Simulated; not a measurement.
# Cs2FeBr6Na, r2SCAN: a self-consistent calculation at fixed positions

Program: an electronic-structure code (development build), plane waves with its own PAW datasets. The cell is a known structure type with other elements put in, then strained and with its atoms displaced. It was generated, and needn't be a real material.

## Input

Lengths are in Å, energies in eV and positions fractional. Keys for the starting density, mixing and convergence are left out.

```yaml
crystal:
  lattice:
    - [0.24348, 5.576046, 5.579291]
    - [5.21545, 0.20129, 5.621482]
    - [5.084416, 5.487202, 0.332324]
  atoms:
    - { symbol: Cs, position: [0.793739, 0.759862, 0.704336] }
    - { symbol: Cs, position: [0.295798, 0.251133, 0.24339] }
    - { symbol: Fe, position: [0.981672, 0.039487, 0.007006] }
    - { symbol: Br, position: [0.757722, 0.762435, 0.278111] }
    - { symbol: Br, position: [0.227533, 0.253038, 0.776829] }
    - { symbol: Br, position: [0.286142, 0.737622, 0.732423] }
    - { symbol: Br, position: [0.748932, 0.219176, 0.242093] }
    - { symbol: Br, position: [0.758776, 0.209501, 0.817735] }
    - { symbol: Br, position: [0.182858, 0.785477, 0.267932] }
    - { symbol: Na, position: [0.50925, 0.519867, 0.472358] }
kpoints:
  mp_grid: { grid: [3, 3, 3], shift: [0.0, 0.0, 0.5] }
magnetization:
  spin_polarized: false
scf:
  occupations: { method: methfessel_paxton, width: 0.1899 }
  lower_state_search: "off"
hamiltonian:
  pseudopotentials: { kind: paw }
  xc: r2scan
basis:
  ecutwfc: 500
```

## Result

- Free energy: -34114.0766 eV per cell, -3411.4077 eV per atom (its zero depends on the PAW datasets)
- Energy extrapolated to zero smearing: -34114.0645 eV per cell
- Valence electrons: 85
- k-points at the start of the run: 14
- Spin: not polarised

Electrons near each atom are the smooth valence density's integral over a sphere (radii in Å: Cs 1.40, Fe 1.40, Br 1.40, Na 1.40). The spheres may overlap, only waves up to 11 Å⁻¹ are summed, and the values aren't ionic charges.

| Atom | Electrons |
|---|---|
| Cs 1 | 6.73 |
| Cs 2 | 6.71 |
| Fe 3 | 15.81 |
| Br 4 | 6.12 |
| Br 5 | 6.11 |
| Br 6 | 6.13 |
| Br 7 | 6.38 |
| Br 8 | 6.20 |
| Br 9 | 6.18 |
| Na 10 | 8.42 |

Long-wave Fourier components of the smooth valence density, as its integral over the cell times exp(-iG·r), in electrons:

| h k l | d, Å | Re | Im |
|---|---|---|---|
| 1 1 1 | 6.401 | 12.5 | -2.80 |
| 0 1 0 | 6.100 | 10.0 | -2.23 |
| 1 0 0 | 6.009 | 8.60 | 2.70 |
| 0 0 1 | 5.894 | 6.18 | -2.72 |
| 1 0 1 | 5.424 | 21.2 | 2.52 |
| 1 1 0 | 5.418 | 20.4 | 2.91 |
| 0 1 1 | 5.018 | 19.3 | -12.2 |
| 2 1 1 | 3.938 | 20.4 | -4.96 |
| 1 2 1 | 3.819 | 19.7 | -8.51 |
| 0 1 -1 | 3.737 | 20.3 | -9.00 |
| 1 1 2 | 3.719 | 20.0 | -3.14 |
| 1 -1 0 | 3.650 | 20.1 | 4.46 |
| 1 0 -1 | 3.558 | 18.2 | 0.01 |
| 2 2 1 | 3.368 | 5.63 | -1.32 |

This state isn't known to be the ground state.
